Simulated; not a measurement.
# HgSnMn2S4, r2SCAN +U: a self-consistent calculation at fixed positions

Program: an electronic-structure code (development build), plane waves with its own PAW datasets. The cell is a known structure type with other elements put in, at an estimated volume. It was generated, and needn't be a real material.

## Input

Lengths are in Å, energies in eV and positions fractional. Keys for the starting density, mixing and convergence are left out.

```yaml
crystal:
  lattice:
    - [0.0, 5.52970197, 0.0]
    - [5.52970197, 0.0, 0.0]
    - [2.76485049, 2.76485049, -5.38124703]
  atoms:
    - { symbol: Hg, position: [0.0, 0.0, 0.0] }
    - { symbol: Sn, position: [0.5, 0.5, 0.0] }
    - { symbol: Mn, position: [0.25, 0.75, 0.5], spin: 4.5 }
    - { symbol: Mn, position: [0.75, 0.25, 0.5], spin: -4.5 }
    - { symbol: S, position: [0.60342, 0.60342, 0.27356] }
    - { symbol: S, position: [0.39658, 0.87698, 0.72644] }
    - { symbol: S, position: [0.12302, 0.12302, 0.27356] }
    - { symbol: S, position: [0.87698, 0.39658, 0.72644] }
kpoints:
  mp_grid: { grid: [4, 4, 4], shift: [0.0, 0.0, 0.5] }
magnetization:
  spin_polarized: true
scf:
  occupations: { method: methfessel_paxton, width: 0.0101 }
hamiltonian:
  pseudopotentials: { kind: paw }
  xc: r2scan
  hubbard: { projectors: atomic, sites: [{ species: Mn, l: d, u_eff: 3.5 }] }
total_charge: -2
basis:
  ecutwfc: 500
```

## Result

- Free energy: -31275.3245 eV per cell, -3909.4156 eV per atom (its zero depends on the PAW datasets)
- Energy extrapolated to zero smearing: -31275.3245 eV per cell
- Valence electrons: 90
- k-points at the start of the run: 12
- Spin: collinear
- Total spin moment of the cell: about -0.2 μB

Electrons near each atom are the smooth valence density's integral over a sphere (radii in Å: Hg 1.40, Sn 1.40, Mn 1.40, S 1.32). The spheres may overlap, only waves up to 11 Å⁻¹ are summed, and the values aren't ionic charges. The spin moments are the program's own, from other spheres that don't overlap.

| Atom | Electrons | Spin moment, μB |
|---|---|---|
| Hg 1 | 18.91 | -0.01 |
| Sn 2 | 12.71 | -0.01 |
| Mn 3 | 14.70 | 3.46 |
| Mn 4 | 14.70 | -3.47 |
| S 5 | 5.73 | -0.01 |
| S 6 | 5.73 | -0.01 |
| S 7 | 5.73 | -0.01 |
| S 8 | 5.73 | -0.01 |

Long-wave Fourier components of the smooth valence density, as its integral over the cell times exp(-iG·r), in electrons:

| h k l | d, Å | Re | Im |
|---|---|---|---|
| 0 0 1 | 5.381 | -0.72 | 0.00 |
| 0 1 1 | 4.918 | 4.79 | 0.00 |
| 1 0 1 | 4.918 | 4.79 | 0.00 |
| 0 1 0 | 4.918 | 4.79 | 0.00 |
| 1 0 0 | 4.918 | 4.79 | 0.00 |
| 1 1 1 | 3.910 | 1.20 | 0.00 |
| 1 -1 0 | 3.910 | 1.20 | 0.00 |
| 1 1 2 | 3.163 | 43.1 | 11.5 |
| 1 -1 1 | 3.163 | 43.1 | -11.5 |
| 1 -1 -1 | 3.163 | 43.1 | 11.5 |
| 1 1 0 | 3.163 | 43.1 | -11.5 |
| 0 1 2 | 3.010 | 5.01 | 0.00 |
| 0 1 -1 | 3.010 | 5.01 | 0.00 |
| 1 0 2 | 3.010 | 5.01 | 0.00 |

This state isn't known to be the ground state.
